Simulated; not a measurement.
# N2Pr2, PBE +U: a self-consistent calculation at fixed positions

Program: an electronic-structure code (development build), plane waves with its own PAW datasets. The cell is a known structure type with other elements put in, at an estimated volume. It was generated, and needn't be a real material.

## Input

Lengths are in Å, energies in eV and positions fractional. Keys for the starting density, mixing and convergence are left out.

```yaml
crystal:
  lattice:
    - [0.0, 5.163888, 5.163888]
    - [2.581944, 0.0, 2.581944]
    - [2.581944, 2.581944, 0.0]
  atoms:
    - { symbol: "N", position: [0.0, 0.0, 0.0] }
    - { symbol: "N", position: [0.5, 0.0, 0.0] }
    - { symbol: Pr, position: [0.25, 0.5, 0.5], spin: 2.0 }
    - { symbol: Pr, position: [0.75, 0.5, 0.5], spin: 2.0 }
kpoints:
  mp_grid: { grid: [3, 6, 6], shift: [0.5, 0.0, 0.0] }
magnetization:
  spin_polarized: true
scf:
  occupations: { method: gaussian, width: 0.2171 }
hamiltonian:
  pseudopotentials: { kind: paw }
  xc: pbe
  hubbard:
    sites: [{ species: Pr, l: f, u_eff: 2.01 }]
    projectors: all-electron-ortho-atomic
basis:
  ecutwfc: 420
```

## Result

- Free energy: -14641.5037 eV per cell, -3660.3759 eV per atom (its zero depends on the PAW datasets)
- Energy extrapolated to zero smearing: -14641.4936 eV per cell
- Valence electrons: 36
- k-points at the start of the run: 56 (the crystal's symmetry wasn't imposed)
- Spin: collinear
- Total spin moment of the cell: about 4.0 μB

Electrons near each atom are the smooth valence density's integral over a sphere (radii in Å: N 1.02, Pr 1.40). The spheres may overlap, only waves up to 11 Å⁻¹ are summed, and the values aren't ionic charges. The spin moments are the program's own, from other spheres that don't overlap.

| Atom | Electrons | Spin moment, μB |
|---|---|---|
| N 1 | 4.75 | -0.10 |
| N 2 | 4.75 | -0.10 |
| Pr 3 | 10.46 | 1.89 |
| Pr 4 | 10.46 | 1.89 |

Long-wave Fourier components of the smooth valence density, as its integral over the cell times exp(-iG·r), in electrons:

| h k l | d, Å | Re | Im |
|---|---|---|---|
| 0 0 1 | 2.981 | -4.15 | 0.00 |
| 0 1 0 | 2.981 | -4.15 | 0.00 |
| 2 0 0 | 2.981 | -4.20 | 0.00 |
| 2 1 1 | 2.981 | -4.15 | 0.00 |
| 0 1 1 | 2.582 | 14.9 | 0.00 |
| 2 0 1 | 2.582 | 14.9 | 0.00 |
| 2 1 0 | 2.582 | 14.9 | 0.00 |
| 0 1 -1 | 1.826 | 6.77 | 0.00 |
| 2 0 -1 | 1.826 | 6.81 | 0.00 |
| 2 1 2 | 1.826 | 6.77 | 0.00 |
| 2 2 1 | 1.826 | 6.77 | 0.00 |
| 2 -1 0 | 1.826 | 6.81 | 0.00 |
| 4 1 1 | 1.826 | 6.81 | 0.00 |
| 2 2 2 | 1.557 | 0.64 | 0.00 |

A later search on this cell and these settings reached a state 1.3 meV per atom lower, so the state above isn't the ground state. An open f shell has many self-consistent states, and a run often ends in a higher one.
